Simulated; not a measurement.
# LaO3Mn, PBE with spin-orbit coupling: a self-consistent calculation at fixed positions

Program: an electronic-structure code (development build), plane waves with its own PAW datasets. The cell is strained, with displaced atoms. It was generated, and needn't be a real material.

## Input

Lengths are in Å, energies in eV and positions fractional. Keys for the starting density, mixing and convergence are left out.

```yaml
crystal:
  lattice:
    - [4.023759, -0.021933, 0.05005]
    - [-0.021933, 3.960172, -0.018039]
    - [0.05005, -0.018039, 3.972894]
  atoms:
    - { symbol: La, position: [0.021651, 0.01342, 0.988606] }
    - { symbol: O, position: [0.508734, 0.51401, 0.007215] }
    - { symbol: O, position: [0.991747, 0.516412, 0.50256] }
    - { symbol: O, position: [0.500596, 0.037535, 0.497361] }
    - { symbol: Mn, position: [0.494806, 0.496612, 0.495279], spin: 4.5, spin_axis: [0.99991, -0.00545, 0.01244] }
kpoints:
  mp_grid: { grid: [5, 5, 5], shift: [0.5, 0.5, 0.5] }
magnetization:
  noncollinear: true
  spin_orbit: true
scf:
  occupations: { method: fermi_dirac, width: 0.0533 }
hamiltonian:
  pseudopotentials: { kind: paw_fr }
  xc: pbe
basis:
  ecutwfc: 420
```

## Result

- Free energy: -11861.8729 eV per cell, -2372.3746 eV per atom (its zero depends on the PAW datasets)
- Energy extrapolated to zero smearing: -11861.8682 eV per cell
- Valence electrons: 44
- k-points at the start of the run: 125
- Spin: spinor wavefunctions
- Total spin moment of the cell: about (4.0, 0.0, 0.1) μB

Electrons near each atom are the smooth valence density's integral over a sphere (radii in Å: La 1.40, O 0.95, Mn 1.40). The spheres may overlap, only waves up to 11 Å⁻¹ are summed, and the values aren't ionic charges. The spin moments are the program's own, under a smooth weight round each atom that overlaps its neighbours', so an atom can show some of a neighbour's spin and they needn't add up to the total.

| Atom | Electrons | Spin moment (x, y, z), μB |
|---|---|---|
| La 1 | 8.04 | 0.03, 0.00, 0.00 |
| O 2 | 5.67 | 0.35, 0.00, 0.00 |
| O 3 | 5.66 | 0.32, 0.00, 0.00 |
| O 4 | 5.70 | 0.41, 0.00, 0.01 |
| Mn 5 | 15.27 | 3.36, -0.02, 0.04 |

Long-wave Fourier components of the smooth valence density, as the integral over the cell of the density times exp(-iG·r), in electrons:

| h k l | d, Å | Re | Im |
|---|---|---|---|
| 1 0 0 | 4.023 | -11.2 | -0.63 |
| 0 0 1 | 3.972 | -11.1 | -0.16 |
| 0 1 0 | 3.960 | -11.2 | -0.96 |
| 1 0 1 | 2.862 | 9.27 | 0.73 |
| 1 -1 0 | 2.837 | 9.35 | -1.62 |
| 0 1 -1 | 2.817 | 9.20 | 0.26 |
| 1 1 0 | 2.807 | 9.06 | 0.40 |
| 0 1 1 | 2.792 | 9.13 | 1.46 |
| 1 0 -1 | 2.792 | 8.96 | -1.04 |
| 1 -1 1 | 2.335 | 4.58 | 1.06 |
| 1 1 1 | 2.304 | 4.40 | -2.79 |
| 1 -1 -1 | 2.283 | 4.28 | 1.55 |
| 1 1 -1 | 2.280 | 4.21 | -2.23 |
| 2 0 0 | 2.011 | 18.0 | 0.07 |

This state isn't known to be the ground state.
